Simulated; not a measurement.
# Si2Cl4Ti6, PBE: a self-consistent calculation at fixed positions

Program: an electronic-structure code (development build), plane waves with its own PAW datasets. The cell is a known structure type with other elements put in, then strained and with its atoms displaced. It was generated, and needn't be a real material.

## Input

Lengths are in Å, energies in eV and positions fractional. Keys for the starting density, mixing and convergence are left out.

```yaml
crystal:
  lattice:
    - [1.749127, 3.013394, 0.088459]
    - [-1.761964, 3.020806, 0.072076]
    - [0.094249, 0.533208, 19.501059]
  atoms:
    - { symbol: Si, position: [0.023718, 0.986238, 0.24734] }
    - { symbol: Si, position: [0.967605, 0.015502, 0.748103] }
    - { symbol: Cl, position: [0.35735, 0.34859, 0.571386] }
    - { symbol: Cl, position: [0.672491, 0.675778, 0.069116] }
    - { symbol: Cl, position: [0.323488, 0.324565, 0.928815] }
    - { symbol: Cl, position: [0.659646, 0.679715, 0.422573] }
    - { symbol: Ti, position: [0.309813, 0.362451, 0.138802] }
    - { symbol: Ti, position: [0.640965, 0.70551, 0.636371] }
    - { symbol: Ti, position: [0.345917, 0.325418, 0.368454] }
    - { symbol: Ti, position: [0.644368, 0.677028, 0.866549] }
    - { symbol: Ti, position: [0.002511, 0.021057, 0.001138] }
    - { symbol: Ti, position: [0.98743, 0.021875, 0.497469] }
kpoints:
  mp_grid: { grid: [6, 6, 1], shift: [0.0, 0.5, 0.0] }
magnetization:
  spin_polarized: false
scf:
  occupations: { method: fermi_dirac }
  lower_state_search: "off"
hamiltonian:
  pseudopotentials: { kind: paw }
  xc: pbe
basis:
  ecutwfc: 420
```

## Result

- Free energy: -20588.2973 eV per cell, -1715.6914 eV per atom (its zero depends on the PAW datasets)
- Energy extrapolated to zero smearing: -20588.0641 eV per cell
- Valence electrons: 108
- k-points at the start of the run: 18
- Spin: not polarised

Electrons near each atom are the smooth valence density's integral over a sphere (radii in Å: Si 1.40, Cl 1.28, Ti 1.40). The spheres may overlap, only waves up to 11 Å⁻¹ are summed, and the values aren't ionic charges.

| Atom | Electrons |
|---|---|
| Si 1 | 2.89 |
| Si 2 | 2.88 |
| Cl 3 | 6.61 |
| Cl 4 | 6.61 |
| Cl 5 | 6.66 |
| Cl 6 | 6.71 |
| Ti 7 | 10.90 |
| Ti 8 | 10.97 |
| Ti 9 | 11.18 |
| Ti 10 | 11.00 |
| Ti 11 | 11.27 |
| Ti 12 | 11.14 |

Long-wave Fourier components of the smooth valence density, as its integral over the cell times exp(-iG·r), in electrons:

| h k l | d, Å | Re | Im |
|---|---|---|---|
| 0 0 1 | 19.479 | -0.06 | -0.45 |
| 0 0 2 | 9.740 | 25.7 | 0.59 |
| 0 0 3 | 6.493 | 0.43 | -0.69 |
| 0 0 4 | 4.870 | -18.1 | 2.80 |
| 0 0 5 | 3.896 | 2.09 | -0.62 |
| 0 0 6 | 3.247 | 10.6 | -2.06 |
| 0 1 0 | 3.040 | -3.22 | -0.20 |
| 1 0 0 | 3.028 | -6.41 | -0.74 |
| 1 1 0 | 3.014 | -4.36 | -0.84 |
| 0 1 1 | 3.012 | -15.2 | 2.30 |
| 1 0 1 | 3.008 | -11.6 | -3.04 |
| 1 1 1 | 3.003 | 13.3 | -1.97 |
| 0 1 -1 | 2.995 | 12.4 | -1.34 |
| 1 0 -1 | 2.976 | 15.3 | 0.98 |

This state isn't known to be the ground state.
